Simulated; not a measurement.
# Ge2YbRh2, PBEsol: a self-consistent calculation at fixed positions

Program: an electronic-structure code (development build), plane waves with its own PAW datasets. The cell is strained, with displaced atoms. It was generated, and needn't be a real material.

## Input

Lengths are in Å, energies in eV and positions fractional. Keys for the starting density, mixing and convergence are left out.

```yaml
crystal:
  lattice:
    - [-0.001726, 4.108087, 0.07416]
    - [4.232588, -0.001726, 0.029555]
    - [2.078814, 1.961303, -4.995749]
  atoms:
    - { symbol: Ge, position: [0.343402, 0.364185, 0.311741] }
    - { symbol: Ge, position: [0.616889, 0.560564, 0.759134] }
    - { symbol: Yb, position: [0.970806, 0.983716, 0.019225] }
    - { symbol: Rh, position: [0.76525, 0.252703, 0.470402] }
    - { symbol: Rh, position: [0.273758, 0.762254, 0.496301] }
kpoints:
  mp_grid: { grid: [5, 5, 4], shift: [0.0, 0.5, 0.5] }
magnetization:
  spin_polarized: false
scf:
  occupations: { method: fermi_dirac }
  lower_state_search: "off"
hamiltonian:
  pseudopotentials: { kind: paw }
  xc: pbesol
basis:
  ecutwfc: 420
```

## Result

- Free energy: -34863.9836 eV per cell, -6972.7967 eV per atom (its zero depends on the PAW datasets)
- Energy extrapolated to zero smearing: -34863.8981 eV per cell
- Valence electrons: 86
- k-points at the start of the run: 50
- Spin: not polarised

Electrons near each atom are the smooth valence density's integral over a sphere (radii in Å: Ge 1.40, Yb 1.40, Rh 1.40). The spheres may overlap, only waves up to 11 Å⁻¹ are summed, and the values aren't ionic charges.

| Atom | Electrons |
|---|---|
| Ge 1 | 13.94 |
| Ge 2 | 13.25 |
| Yb 3 | 22.02 |
| Rh 4 | 16.69 |
| Rh 5 | 16.60 |

Long-wave Fourier components of the smooth valence density, as its integral over the cell times exp(-iG·r), in electrons:

| h k l | d, Å | Re | Im |
|---|---|---|---|
| 0 0 1 | 5.045 | -11.9 | -4.59 |
| 0 1 0 | 3.923 | 1.93 | -2.33 |
| 0 1 1 | 3.883 | 6.25 | -0.65 |
| 1 0 0 | 3.852 | 3.46 | 1.74 |
| 1 0 1 | 3.756 | 7.35 | 2.47 |
| 1 -1 0 | 2.949 | 13.5 | 0.85 |
| 1 1 1 | 2.945 | 13.4 | 6.61 |
| 0 1 -1 | 2.651 | 27.1 | 8.79 |
| 1 0 -1 | 2.649 | 27.8 | 10.0 |
| 0 1 2 | 2.615 | 35.1 | -5.05 |
| 1 1 0 | 2.584 | 34.1 | 1.64 |
| 1 -1 -1 | 2.564 | 25.7 | -1.09 |
| 1 0 2 | 2.557 | 25.6 | -5.92 |
| 1 -1 1 | 2.528 | 34.0 | -0.51 |

This state isn't known to be the ground state.
